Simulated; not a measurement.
# SrCrN2, PBE: a self-consistent calculation at fixed positions

Program: an electronic-structure code (development build), plane waves with its own PAW datasets. The cell is a known structure type with other elements put in, at an estimated volume. It was generated, and needn't be a real material.

## Input

Lengths are in Å, energies in eV and positions fractional. Keys for the starting density, mixing and convergence are left out.

```yaml
crystal:
  lattice:
    - [4.08392287, 0.0, 0.0]
    - [0.0, 4.08392287, 0.0]
    - [0.0, 0.0, 3.55565215]
  atoms:
    - { symbol: Sr, position: [0.5, 0.5, 0.5] }
    - { symbol: Cr, position: [0.0, 0.0, 0.0], spin: 3, spin_axis: [1.0, 0.0, 0.0] }
    - { symbol: "N", position: [0.5, 0.0, 0.0] }
    - { symbol: "N", position: [0.0, 0.5, 0.0] }
kpoints:
  mp_grid: { grid: [5, 5, 5], shift: [0.0, 0.0, 0.0] }
magnetization:
  noncollinear: true
  spin_orbit: false
  spin_spiral: { q: [-0.341, 0.162, 0.413] }
scf:
  occupations: { method: fermi_dirac }
hamiltonian:
  pseudopotentials: { kind: paw }
  xc: pbe
basis:
  ecutwfc: 420
```

## Result

- Free energy: -7691.1958 eV per cell, -1922.7990 eV per atom (its zero depends on the PAW datasets)
- Energy extrapolated to zero smearing: -7691.1636 eV per cell
- Valence electrons: 34
- k-points at the start of the run: 63
- Spin: spinor wavefunctions

Electrons near each atom are the smooth valence density's integral over a sphere (radii in Å: Sr 1.40, Cr 1.40, N 1.02). The spheres may overlap, only waves up to 11 Å⁻¹ are summed, and the values aren't ionic charges. The spin moments are the program's own, under a smooth weight round each atom that overlaps its neighbours', so an atom can show some of a neighbour's spin and they needn't add up to the total. Each is in the spiral's frame at its atom.

| Atom | Electrons | Spin moment (x, y, z), μB |
|---|---|---|
| Sr 1 | 8.15 | 0.00, 0.00, 0.00 |
| Cr 2 | 13.57 | 1.87, 0.00, 0.00 |
| N 3 | 4.70 | -0.22, 0.00, 0.00 |
| N 4 | 4.70 | -0.18, 0.00, 0.00 |

Long-wave Fourier components of the smooth valence density, as its integral over the cell times exp(-iG·r), in electrons:

| h k l | d, Å | Re | Im |
|---|---|---|---|
| 0 1 0 | 4.084 | 4.60 | 0.00 |
| 1 0 0 | 4.084 | 4.59 | 0.00 |
| 0 0 1 | 3.556 | 12.4 | 0.00 |
| 1 1 0 | 2.888 | 6.82 | 0.00 |
| 1 -1 0 | 2.888 | 6.83 | 0.00 |
| 0 1 1 | 2.682 | 12.6 | 0.00 |
| 0 1 -1 | 2.682 | 12.6 | 0.00 |
| 1 0 1 | 2.682 | 12.6 | 0.00 |
| 1 0 -1 | 2.682 | 12.6 | 0.00 |
| 1 1 1 | 2.242 | -0.47 | 0.00 |
| 1 1 -1 | 2.242 | -0.47 | 0.00 |
| 1 -1 1 | 2.242 | -0.47 | 0.00 |
| 1 -1 -1 | 2.242 | -0.47 | 0.00 |
| 0 2 0 | 2.042 | 13.3 | 0.00 |

This state isn't known to be the ground state.
